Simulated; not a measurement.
# Ru8Se16, r2SCAN: a self-consistent calculation at fixed positions

Program: an electronic-structure code (development build), plane waves with its own PAW datasets. The cell is strained, with displaced atoms. It was generated, and needn't be a real material.

## Input

Lengths are in Å, energies in eV and positions fractional. Keys for the starting density, mixing and convergence are left out.

```yaml
crystal:
  lattice:
    - [6.2918, 0.010844, -5.795475]
    - [-0.010491, 5.884786, -0.021335]
    - [6.420408, -0.031825, 5.924083]
  atoms:
    - { symbol: Ru, position: [0.006728, 0.979156, 0.987309] }
    - { symbol: Ru, position: [0.47162, 0.985813, 0.516305] }
    - { symbol: Ru, position: [0.990343, 0.995157, 0.495466] }
    - { symbol: Ru, position: [0.515273, 0.992663, 0.014379] }
    - { symbol: Ru, position: [0.253988, 0.510516, 0.269193] }
    - { symbol: Ru, position: [0.761286, 0.518375, 0.752423] }
    - { symbol: Ru, position: [0.246113, 0.495362, 0.749241] }
    - { symbol: Ru, position: [0.75871, 0.485597, 0.252973] }
    - { symbol: Se, position: [0.003259, 0.362789, 0.376671] }
    - { symbol: Se, position: [0.507815, 0.383607, 0.868575] }
    - { symbol: Se, position: [0.131204, 0.643921, 0.011131] }
    - { symbol: Se, position: [0.645551, 0.6196, 0.50812] }
    - { symbol: Se, position: [0.146366, 0.115774, 0.74432] }
    - { symbol: Se, position: [0.611082, 0.094666, 0.264479] }
    - { symbol: Se, position: [0.250399, 0.842577, 0.352954] }
    - { symbol: Se, position: [0.777847, 0.868252, 0.872599] }
    - { symbol: Se, position: [0.995612, 0.611234, 0.610279] }
    - { symbol: Se, position: [0.501679, 0.585947, 0.115944] }
    - { symbol: Se, position: [0.358883, 0.372835, 0.524755] }
    - { symbol: Se, position: [0.875515, 0.367785, 0.997224] }
    - { symbol: Se, position: [0.376394, 0.871036, 0.746464] }
    - { symbol: Se, position: [0.881877, 0.881937, 0.260049] }
    - { symbol: Se, position: [0.244386, 0.111984, 0.143479] }
    - { symbol: Se, position: [0.741594, 0.137244, 0.626603] }
kpoints:
  mp_grid: { grid: [2, 3, 2], shift: [0.5, 0.5, 0.5] }
magnetization:
  spin_polarized: false
scf:
  occupations: { method: fermi_dirac }
  lower_state_search: "off"
hamiltonian:
  pseudopotentials: { kind: paw }
  xc: r2scan
basis:
  ecutwfc: 500
```

## Result

- Free energy: -134781.9170 eV per cell, -5615.9132 eV per atom (its zero depends on the PAW datasets)
- Energy extrapolated to zero smearing: -134781.8824 eV per cell
- Valence electrons: 384
- k-points at the start of the run: 6
- Spin: not polarised

Electrons near each atom are the smooth valence density's integral over a sphere (radii in Å: Ru 1.40, Se 1.40). The spheres may overlap, only waves up to 11 Å⁻¹ are summed, and the values aren't ionic charges.

| Atom | Electrons |
|---|---|
| Ru 1 | 15.44 |
| Ru 2 | 15.39 |
| Ru 3 | 15.34 |
| Ru 4 | 15.10 |
| Ru 5 | 15.67 |
| Ru 6 | 15.52 |
| Ru 7 | 15.46 |
| Ru 8 | 15.18 |
| Se 9 | 15.28 |
| Se 10 | 15.13 |
| Se 11 | 15.25 |
| Se 12 | 15.11 |
| Se 13 | 15.23 |
| Se 14 | 15.10 |
| Se 15 | 15.62 |
| Se 16 | 15.31 |
| Se 17 | 15.29 |
| Se 18 | 15.15 |
| Se 19 | 15.29 |
| Se 20 | 15.08 |
| Se 21 | 15.39 |
| Se 22 | 15.14 |
| Se 23 | 15.13 |
| Se 24 | 15.11 |

Long-wave Fourier components of the smooth valence density, as its integral over the cell times exp(-iG·r), in electrons:

| h k l | d, Å | Re | Im |
|---|---|---|---|
| 0 0 1 | 8.707 | -5.68 | 1.32 |
| 1 0 0 | 8.526 | 4.61 | -3.03 |
| 1 0 1 | 6.355 | -4.19 | -0.38 |
| 0 1 0 | 5.885 | -1.38 | 6.19 |
| 1 0 -1 | 5.859 | 1.40 | 5.44 |
| 0 1 -1 | 4.893 | 0.09 | 7.25 |
| 0 1 1 | 4.858 | 3.95 | -0.32 |
| 1 1 0 | 4.850 | 2.30 | 0.80 |
| 1 -1 0 | 4.836 | -1.12 | -6.26 |
| 0 0 2 | 4.354 | -4.76 | -2.49 |
| 1 -1 1 | 4.325 | 6.80 | 2.78 |
| 1 1 1 | 4.311 | 11.4 | -3.25 |
| 2 0 0 | 4.263 | -6.82 | 7.20 |
| 1 1 -1 | 4.167 | 9.11 | 5.56 |

This state isn't known to be the ground state.
